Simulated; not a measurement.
# NaPt, PBEsol with spin-orbit coupling: a self-consistent calculation at fixed positions

Program: an electronic-structure code (development build), plane waves with its own PAW datasets. The cell is a known structure type with other elements put in, then strained and with its atoms displaced. It was generated, and needn't be a real material.

## Input

Lengths are in Å, energies in eV and positions fractional. Keys for the starting density, mixing and convergence are left out.

```yaml
crystal:
  lattice:
    - [0.006475, 2.524728, 2.549974]
    - [2.54407, 0.006884, 2.549565]
    - [2.554958, 2.535206, -0.004003]
  atoms:
    - { symbol: Na, position: [0.037558, 0.901277, 0.063303] }
    - { symbol: Pt, position: [0.54076, 0.439643, 0.502745] }
kpoints:
  mp_grid: { grid: [6, 6, 6], shift: [0.0, 0.5, 0.0] }
magnetization:
  noncollinear: true
  spin_orbit: true
scf:
  occupations: { method: fermi_dirac }
hamiltonian:
  pseudopotentials: { kind: paw_fr }
  xc: pbesol
basis:
  ecutwfc: 420
```

## Result

- Free energy: -13891.1781 eV per cell, -6945.5891 eV per atom (its zero depends on the PAW datasets)
- Energy extrapolated to zero smearing: -13891.1631 eV per cell
- Valence electrons: 27
- k-points at the start of the run: 108
- Spin: spinor wavefunctions, with every site's spin moment under 0.01 μB

Electrons near each atom are the smooth valence density's integral over a sphere (radii in Å: Na 1.40, Pt 1.40). The spheres may overlap, only waves up to 11 Å⁻¹ are summed, and the values aren't ionic charges.

| Atom | Electrons |
|---|---|
| Na 1 | 9.09 |
| Pt 2 | 16.84 |

Long-wave Fourier components of the smooth valence density, as its integral over the cell times exp(-iG·r), in electrons:

| h k l | d, Å | Re | Im |
|---|---|---|---|
| 0 0 1 | 2.944 | -4.61 | -2.38 |
| 1 1 1 | 2.938 | -4.02 | -1.22 |
| 1 0 0 | 2.928 | -3.89 | 1.16 |
| 0 1 0 | 2.928 | -4.52 | -0.11 |
| 1 1 0 | 2.552 | 14.8 | 3.42 |
| 0 1 1 | 2.546 | 14.5 | 4.59 |
| 1 0 1 | 2.526 | 13.6 | -6.05 |
| 1 0 -1 | 1.804 | 9.94 | -0.47 |
| 1 2 1 | 1.801 | 8.65 | 5.23 |
| 1 1 2 | 1.800 | 9.69 | -1.47 |
| 0 1 -1 | 1.797 | 7.39 | 6.15 |
| 2 1 1 | 1.794 | 9.85 | -1.98 |
| 1 -1 0 | 1.787 | 7.34 | -6.72 |
| 1 1 -1 | 1.539 | -0.66 | 2.40 |

This state isn't known to be the ground state.
